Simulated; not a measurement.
# F6PdZnO, r2SCAN +U: a self-consistent calculation at fixed positions

Program: an electronic-structure code (development build), plane waves with its own PAW datasets. The cell is a crystal's, with a point defect. It was generated, and needn't be a real material.

## Input

Lengths are in Å, energies in eV and positions fractional. Keys for the starting density, mixing and convergence are left out.

```yaml
crystal:
  lattice:
    - [2.453336, 4.458895, 0.005291]
    - [-2.465733, 4.466052, 0.082686]
    - [-0.067216, -2.928157, 4.6259]
  atoms:
    - { symbol: F, position: [0.288039, 0.633848, 0.829201] }
    - { symbol: F, position: [0.946463, 0.219092, 0.787032] }
    - { symbol: F, position: [0.612325, 0.939827, 0.768542] }
    - { symbol: F, position: [0.774956, 0.386288, 0.254431] }
    - { symbol: F, position: [0.124518, 0.754912, 0.237525] }
    - { symbol: F, position: [0.403253, 0.057905, 0.218458] }
    - { symbol: Pd, position: [0.007422, 0.004451, 0.010938] }
    - { symbol: Zn, position: [0.46702, 0.51951, 0.480555] }
    - { symbol: O, position: [0.300791, 0.319343, 0.974812] }
kpoints:
  mp_grid: { grid: [5, 4, 4], shift: [0.0, 0.5, 0.5] }
magnetization:
  spin_polarized: true
scf:
  occupations: { method: fermi_dirac }
hamiltonian:
  pseudopotentials: { kind: paw }
  xc: r2scan
  hubbard:
    projectors: all-electron-ortho-atomic
    sites:
      - { species: Pd, l: d, u_eff: 0.59 }
      - { species: F, l: p, u_eff: 0.0 }
    v: [{ species: [Pd, F], l: [d, p], v: 0.8, r_cut: 2.173 }]
basis:
  ecutwfc: 500
```

## Result

- Free energy: -15727.4125 eV per cell, -1747.4903 eV per atom (its zero depends on the PAW datasets)
- Energy extrapolated to zero smearing: -15727.4025 eV per cell
- Valence electrons: 78
- k-points at the start of the run: 40
- Spin: collinear
- Total spin moment of the cell: about 2.0 μB

Electrons near each atom are the smooth valence density's integral over a sphere (radii in Å: F 0.96, Pd 1.40, Zn 1.40, O 0.95). The spheres may overlap, only waves up to 11 Å⁻¹ are summed, and the values aren't ionic charges. The spin moments are the program's own, from other spheres that don't overlap.

| Atom | Electrons | Spin moment, μB |
|---|---|---|
| F 1 | 6.76 | 0.04 |
| F 2 | 6.77 | 0.12 |
| F 3 | 6.71 | 0.08 |
| F 4 | 6.74 | 0.02 |
| F 5 | 6.85 | 0.06 |
| F 6 | 6.73 | 0.06 |
| Pd 7 | 18.62 | -0.13 |
| Zn 8 | 11.28 | 0.00 |
| O 9 | 5.23 | 1.59 |

Long-wave Fourier components of the smooth valence density, as its integral over the cell times exp(-iG·r), in electrons:

| h k l | d, Å | Re | Im |
|---|---|---|---|
| 0 0 1 | 4.653 | 16.4 | -2.29 |
| 1 1 -1 | 4.226 | 4.84 | 4.70 |
| 0 1 0 | 4.162 | 6.28 | -2.97 |
| 1 0 0 | 4.091 | 2.70 | -8.97 |
| 1 1 0 | 3.794 | 23.0 | 0.26 |
| 1 0 -1 | 3.692 | 21.5 | -5.55 |
| 0 1 -1 | 3.609 | 19.6 | -6.35 |
| 0 1 1 | 2.763 | 17.2 | -2.04 |
| 1 1 -2 | 2.723 | 14.6 | 0.46 |
| 1 0 1 | 2.687 | 14.6 | -5.53 |
| 1 2 -1 | 2.548 | 8.82 | -0.65 |
| 2 1 -1 | 2.542 | 6.73 | 4.60 |
| 1 -1 0 | 2.459 | 5.01 | 5.08 |
| 1 1 1 | 2.388 | -1.06 | -0.35 |

This state isn't known to be the ground state.
